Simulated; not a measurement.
# Bi2Cd2I2Se4, a composed functional: a self-consistent calculation at fixed positions

Program: an electronic-structure code (development build), plane waves with its own PAW datasets. The cell is strained, with displaced atoms. It was generated, and needn't be a real material.

## Input

Lengths are in Å, energies in eV and positions fractional. Keys for the starting density, mixing and convergence are left out.

```yaml
crystal:
  lattice:
    - [0.022223, 4.186596, -0.018175]
    - [6.632761, -2.057093, -0.012449]
    - [0.184434, 0.045017, -10.627344]
  atoms:
    - { symbol: Bi, position: [0.274511, 0.571546, 0.313968] }
    - { symbol: Bi, position: [0.715294, 0.431201, 0.688593] }
    - { symbol: Cd, position: [0.996443, 0.990468, 0.501885] }
    - { symbol: Cd, position: [0.998038, 0.975574, 0.996025] }
    - { symbol: I, position: [0.365346, 0.724322, 0.92286] }
    - { symbol: I, position: [0.651306, 0.280573, 0.072745] }
    - { symbol: Se, position: [0.921106, 0.836795, 0.258495] }
    - { symbol: Se, position: [0.073365, 0.165777, 0.740364] }
    - { symbol: Se, position: [0.3393, 0.715681, 0.567568] }
    - { symbol: Se, position: [0.641168, 0.282043, 0.437032] }
kpoints:
  mp_grid: { grid: [5, 3, 2], shift: [0.5, 0.0, 0.0] }
magnetization:
  spin_polarized: false
scf:
  occupations: { method: fermi_dirac, width: 0.0244 }
  lower_state_search: "off"
hamiltonian:
  pseudopotentials: { kind: paw }
  xc:
    exchange: { pbe: { weight: 1.0, kappa: 0.548, mu: 0.1093 } }
    correlation: { pbe: { weight: 1.0, beta: 0.0501 } }
basis:
  ecutwfc: 420
```

## Result

- Free energy: -77237.7778 eV per cell, -7723.7778 eV per atom (its zero depends on the PAW datasets)
- Energy extrapolated to zero smearing: -77237.7778 eV per cell
- Valence electrons: 168
- k-points at the start of the run: 16
- Spin: not polarised

Electrons near each atom are the smooth valence density's integral over a sphere (radii in Å: Bi 1.40, Cd 1.40, I 1.40, Se 1.40). The spheres may overlap, only waves up to 11 Å⁻¹ are summed, and the values aren't ionic charges.

| Atom | Electrons |
|---|---|
| Bi 1 | 12.65 |
| Bi 2 | 12.66 |
| Cd 3 | 18.59 |
| Cd 4 | 18.63 |
| I 5 | 15.10 |
| I 6 | 15.05 |
| Se 7 | 14.95 |
| Se 8 | 14.95 |
| Se 9 | 14.91 |
| Se 10 | 14.89 |

Long-wave Fourier components of the smooth valence density, as its integral over the cell times exp(-iG·r), in electrons:

| h k l | d, Å | Re | Im |
|---|---|---|---|
| 0 0 1 | 10.626 | -12.0 | 1.58 |
| 0 1 0 | 6.642 | 16.6 | 3.91 |
| 0 1 1 | 5.685 | 18.0 | 1.91 |
| 0 1 -1 | 5.581 | -1.58 | 1.35 |
| 0 0 2 | 5.313 | 25.9 | 0.40 |
| 0 1 2 | 4.191 | 14.7 | 3.03 |
| 0 1 -2 | 4.108 | 35.6 | 1.70 |
| 1 0 0 | 4.005 | 19.9 | 0.73 |
| 1 -1 0 | 3.981 | 14.2 | -2.77 |
| 1 0 1 | 3.765 | 10.4 | 1.42 |
| 1 0 -1 | 3.730 | -10.4 | 1.69 |
| 1 -1 1 | 3.730 | -9.61 | 0.02 |
| 1 -1 -1 | 3.725 | 12.9 | -0.76 |
| 0 0 3 | 3.542 | 16.6 | 1.77 |

This state isn't known to be the ground state.
